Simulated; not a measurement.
# FeCrF6, r2SCAN +U: a self-consistent calculation at fixed positions

Program: an electronic-structure code (development build), plane waves with its own PAW datasets. The cell is a known structure type with other elements put in, then strained and with its atoms displaced. It was generated, and needn't be a real material.

## Input

Lengths are in Å, energies in eV and positions fractional. Keys for the starting density, mixing and convergence are left out.

```yaml
crystal:
  lattice:
    - [2.501799, 4.287047, -0.03536]
    - [-2.482486, 4.275897, 0.023812]
    - [-0.060449, -2.860401, 4.572572]
  atoms:
    - { symbol: Fe, position: [0.575348, 0.488409, 0.503991] }
    - { symbol: Cr, position: [0.978299, 0.007424, 0.974758] }
    - { symbol: F, position: [0.253369, 0.650494, 0.788698] }
    - { symbol: F, position: [0.927537, 0.266628, 0.79379] }
    - { symbol: F, position: [0.604917, 0.976776, 0.781083] }
    - { symbol: F, position: [0.796184, 0.382066, 0.225713] }
    - { symbol: F, position: [0.060084, 0.786548, 0.239842] }
    - { symbol: F, position: [0.368293, 0.044103, 0.189739] }
kpoints:
  mp_grid: { grid: [5, 5, 4], shift: [0.0, 0.0, 0.5] }
magnetization:
  spin_polarized: true
scf:
  occupations: { method: methfessel_paxton, width: 0.0709 }
hamiltonian:
  pseudopotentials: { kind: paw }
  xc: r2scan
  hubbard:
    projectors: all-electron-ortho-atomic
    sites: [{ species: Cr, l: d, u_eff: 5.42 }]
basis:
  ecutwfc: 500
```

## Result

- Free energy: -12726.1877 eV per cell, -1590.7735 eV per atom (its zero depends on the PAW datasets)
- Energy extrapolated to zero smearing: -12726.1877 eV per cell
- Valence electrons: 72
- k-points at the start of the run: 50
- Spin: collinear
- Total spin moment of the cell: about -2.0 μB

Electrons near each atom are the smooth valence density's integral over a sphere (radii in Å: Fe 1.40, Cr 1.40, F 0.96). The spheres may overlap, only waves up to 11 Å⁻¹ are summed, and the values aren't ionic charges. The spin moments are the program's own, from other spheres that don't overlap.

| Atom | Electrons | Spin moment, μB |
|---|---|---|
| Fe 1 | 14.69 | -3.93 |
| Cr 2 | 15.67 | 2.12 |
| F 3 | 6.77 | -0.06 |
| F 4 | 6.80 | -0.12 |
| F 5 | 6.82 | -0.06 |
| F 6 | 6.78 | -0.12 |
| F 7 | 6.71 | -0.08 |
| F 8 | 6.77 | -0.07 |

Eigenvalues of the Hubbard occupation matrices (spin up; spin down):

- Cr 2 3d: 0.22 0.26 0.94 0.95 0.96; 0.07 0.09 0.09 0.18 0.22

Long-wave Fourier components of the smooth valence density, as its integral over the cell times exp(-iG·r), in electrons:

| h k l | d, Å | Re | Im |
|---|---|---|---|
| 0 0 1 | 4.568 | 6.22 | 2.00 |
| 0 1 0 | 4.124 | 2.84 | -1.41 |
| 1 0 0 | 4.091 | 3.27 | 6.48 |
| 1 1 -1 | 4.090 | 2.66 | 1.56 |
| 1 0 -1 | 3.688 | 21.6 | -3.27 |
| 1 1 0 | 3.627 | 23.8 | -6.61 |
| 0 1 -1 | 3.610 | 23.0 | -1.39 |
| 0 1 1 | 2.704 | 20.7 | 0.02 |
| 1 1 -2 | 2.678 | 17.5 | -7.29 |
| 1 0 1 | 2.655 | 15.9 | -5.88 |
| 1 -1 0 | 2.492 | -0.57 | -4.80 |
| 2 1 -1 | 2.482 | -1.64 | -5.81 |
| 1 2 -1 | 2.472 | 9.57 | -2.09 |
| 1 0 -2 | 2.337 | -3.23 | 0.23 |

This state isn't known to be the ground state.
